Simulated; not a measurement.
# O3ErCr, PBE: a self-consistent calculation at fixed positions

Program: an electronic-structure code (development build), plane waves with its own PAW datasets. The cell is a known structure type with other elements put in, at an estimated volume. It was generated, and needn't be a real material.

## Input

Lengths are in Å, energies in eV and positions fractional. Keys for the starting density, mixing and convergence are left out.

```yaml
crystal:
  lattice:
    - [3.756684, 0.0, 0.0]
    - [0.0, 3.756684, 0.0]
    - [0.0, 0.0, 3.756684]
  atoms:
    - { symbol: O, position: [0.5, 0.5, 0.0] }
    - { symbol: O, position: [0.0, 0.5, 0.5] }
    - { symbol: O, position: [0.5, 0.0, 0.5] }
    - { symbol: Er, position: [0.0, 0.0, 0.0] }
    - { symbol: Cr, position: [0.5, 0.5, 0.5] }
kpoints:
  mp_grid: { grid: [5, 5, 5], shift: [0.0, 0.0, 0.0] }
magnetization:
  spin_polarized: false
scf:
  occupations: { method: fermi_dirac }
  lower_state_search: "off"
hamiltonian:
  pseudopotentials: { kind: paw }
  xc: pbe
basis:
  ecutwfc: 420
```

## Result

- Free energy: -17170.6154 eV per cell, -3434.1231 eV per atom (its zero depends on the PAW datasets)
- Energy extrapolated to zero smearing: -17170.3064 eV per cell
- Valence electrons: 54
- k-points at the start of the run: 10
- Spin: not polarised

Electrons near each atom are the smooth valence density's integral over a sphere (radii in Å: O 0.95, Er 1.40, Cr 1.40). The spheres may overlap, only waves up to 11 Å⁻¹ are summed, and the values aren't ionic charges.

| Atom | Electrons |
|---|---|
| O 1 | 5.76 |
| O 2 | 5.76 |
| O 3 | 5.76 |
| Er 4 | 19.92 |
| Cr 5 | 15.18 |

Long-wave Fourier components of the smooth valence density, as the integral over the cell of the density times exp(-iG·r), in electrons:

| h k l | d, Å | Re | Im |
|---|---|---|---|
| 0 0 1 | 3.757 | 0.94 | 0.00 |
| 0 1 0 | 3.757 | 0.94 | 0.00 |
| 1 0 0 | 3.757 | 0.94 | 0.00 |
| 0 1 1 | 2.656 | 17.8 | 0.00 |
| 0 1 -1 | 2.656 | 17.8 | 0.00 |
| 1 0 1 | 2.656 | 17.8 | 0.00 |
| 1 0 -1 | 2.656 | 17.8 | 0.00 |
| 1 1 0 | 2.656 | 17.8 | 0.00 |
| 1 -1 0 | 2.656 | 17.8 | 0.00 |
| 1 1 1 | 2.169 | 14.2 | 0.00 |
| 1 1 -1 | 2.169 | 14.2 | 0.00 |
| 1 -1 1 | 2.169 | 14.2 | 0.00 |
| 1 -1 -1 | 2.169 | 14.2 | 0.00 |
| 0 0 2 | 1.878 | 23.9 | 0.00 |

This state isn't known to be the ground state. Spin polarisation was switched off, and a magnetic state may lie much lower.
